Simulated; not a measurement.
# NdCsFe2H5, PBE +U: a self-consistent calculation at fixed positions

Program: an electronic-structure code (development build), plane waves with its own PAW datasets. The cell is a known structure type with other elements put in, at an estimated volume. It was generated, and needn't be a real material.

## Input

Lengths are in Å, energies in eV and positions fractional. Keys for the starting density, mixing and convergence are left out.

```yaml
crystal:
  lattice:
    - [3.98941392, 0.0, 0.0]
    - [0.0, 3.98457531, 0.0]
    - [0.0, 0.0, 7.69727229]
  atoms:
    - { symbol: Nd, position: [0.0, 0.0, 0.5], spin: 3.0 }
    - { symbol: Cs, position: [0.0, 0.0, 0.0], spin: 0.0 }
    - { symbol: Fe, position: [0.5, 0.5, 0.2578], spin: 4.0 }
    - { symbol: Fe, position: [0.5, 0.5, 0.7422], spin: 4.0 }
    - { symbol: H, position: [0.5, 0.5, 0.0], spin: 0.0 }
    - { symbol: H, position: [0.5, 0.0, 0.3048], spin: 0.0 }
    - { symbol: H, position: [0.5, 0.0, 0.6952], spin: 0.0 }
    - { symbol: H, position: [0.0, 0.5, 0.3047], spin: 0.0 }
    - { symbol: H, position: [0.0, 0.5, 0.6953], spin: 0.0 }
kpoints:
  mp_grid: { grid: [5, 5, 3], shift: [0.0, 0.0, 0.0] }
magnetization:
  spin_polarized: true
scf:
  occupations: { method: fermi_dirac }
hamiltonian:
  pseudopotentials: { kind: paw }
  xc: pbe
  hubbard:
    projectors: all-electron-ortho-atomic
    sites:
      - { species: Fe, l: d, u_eff: 2.4 }
      - { species: Nd, l: f, u_eff: 5.36 }
basis:
  ecutwfc: 420
```

## Result

- Free energy: -22038.9877 eV per cell, -2448.7764 eV per atom (its zero depends on the PAW datasets)
- Energy extrapolated to zero smearing: -22038.9660 eV per cell
- Valence electrons: 60
- k-points at the start of the run: 38 (the crystal's symmetry wasn't imposed)
- Spin: collinear
- Total spin moment of the cell: about 2.4 μB

Electrons near each atom are the smooth valence density's integral over a sphere (radii in Å: Nd 1.40, Cs 1.40, Fe 1.40, H 0.66). The spheres may overlap, only waves up to 11 Å⁻¹ are summed, and the values aren't ionic charges. The spin moments are the program's own, from other spheres that don't overlap.

| Atom | Electrons | Spin moment, μB |
|---|---|---|
| Nd 1 | 11.38 | -3.00 |
| Cs 2 | 6.75 | 0.00 |
| Fe 3 | 15.22 | 2.48 |
| Fe 4 | 15.22 | 2.49 |
| H 5 | 0.65 | 0.00 |
| H 6 | 0.64 | 0.00 |
| H 7 | 0.64 | 0.00 |
| H 8 | 0.63 | 0.00 |
| H 9 | 0.64 | 0.00 |

Long-wave Fourier components of the smooth valence density, as its integral over the cell times exp(-iG·r), in electrons:

| h k l | d, Å | Re | Im |
|---|---|---|---|
| 0 0 1 | 7.697 | -6.50 | 0.00 |
| 1 0 0 | 3.989 | -13.6 | 0.00 |
| 0 1 0 | 3.985 | -13.6 | 0.00 |
| 0 0 2 | 3.849 | -14.3 | 0.00 |
| 1 0 1 | 3.542 | -3.36 | 0.00 |
| 1 0 -1 | 3.542 | -3.36 | 0.00 |
| 0 1 1 | 3.539 | -3.36 | 0.00 |
| 0 1 -1 | 3.539 | -3.36 | 0.00 |
| 1 1 0 | 2.819 | 28.6 | 0.00 |
| 1 -1 0 | 2.819 | 28.6 | 0.00 |
| 1 0 2 | 2.770 | 29.3 | 0.00 |
| 1 0 -2 | 2.770 | 29.3 | 0.00 |
| 0 1 2 | 2.768 | 29.3 | 0.00 |
| 0 1 -2 | 2.768 | 29.3 | 0.00 |

This state isn't known to be the ground state. An open f shell has many self-consistent states, and a run often ends in a higher one.
